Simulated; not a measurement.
# Cl3Os, a composed functional: a self-consistent calculation at fixed positions

Program: an electronic-structure code (development build), plane waves with its own PAW datasets. The cell is a crystal's, with a point defect. It was generated, and needn't be a real material.

## Input

Lengths are in Å, energies in eV and positions fractional. Keys for the starting density, mixing and convergence are left out.

```yaml
crystal:
  lattice:
    - [4.119165, 4.225852, 0.023732]
    - [4.012656, -4.124421, 0.003997]
    - [-0.01245, -0.008438, -3.593055]
  atoms:
    - { symbol: Cl, position: [0.192412, 0.794497, 0.518087] }
    - { symbol: Cl, position: [0.781641, 0.221562, 0.500683] }
    - { symbol: Os, position: [0.015767, 0.963662, 0.025475] }
    - { symbol: Cl, position: [0.679098, 0.729592, 0.988091] }
kpoints:
  mp_grid: { grid: [2, 2, 4], shift: [0, 0, 0] }
magnetization:
  spin_polarized: false
scf:
  occupations: { method: gaussian, width: 0.0286 }
hamiltonian:
  pseudopotentials: { kind: paw }
  xc: { preset: r2scan0, exx: 0.056 }
basis:
  ecutwfc: 500
```

## Result

The hybrid ran on the mesh above. Its free energy and density were then corrected to a 3×3×5 mesh, by adding the change that an r2SCAN run showed between the two meshes.

- Free energy: -14646.6182 eV per cell, -3661.6545 eV per atom (its zero depends on the PAW datasets)
- Valence electrons: 37
- k-points at the start of the run: 12
- Spin: not polarised

Electrons near each atom are the smooth valence density's integral over a sphere (radii in Å: Cl 1.28, Os 1.40). The spheres may overlap, only waves up to 11 Å⁻¹ are summed, and the values aren't ionic charges.

| Atom | Electrons |
|---|---|
| Cl 1 | 6.32 |
| Cl 2 | 6.11 |
| Os 3 | 14.55 |
| Cl 4 | 6.14 |

Long-wave Fourier components of the smooth valence density, as the integral over the cell of the density times exp(-iG·r), in electrons:

| h k l | d, Å | Re | Im |
|---|---|---|---|
| 1 0 0 | 5.899 | 14.1 | 4.48 |
| 0 1 0 | 5.752 | 14.8 | 8.65 |
| 1 -1 0 | 4.174 | 7.05 | -3.30 |
| 1 1 0 | 4.065 | 16.7 | -0.79 |
| 0 0 1 | 3.593 | 5.96 | -0.85 |
| 1 0 -1 | 3.080 | 5.57 | 3.60 |
| 1 0 1 | 3.058 | 5.56 | 0.74 |
| 0 1 -1 | 3.050 | 6.96 | 7.08 |
| 0 1 1 | 3.045 | 6.42 | 4.43 |
| 2 0 0 | 2.950 | 1.09 | -5.32 |
| 0 2 0 | 2.876 | -1.15 | 3.77 |
| 1 -1 -1 | 2.729 | 15.7 | 0.22 |
| 1 -1 1 | 2.717 | 15.0 | -2.34 |
| 1 1 -1 | 2.701 | -0.59 | 0.56 |

This state isn't known to be the ground state.
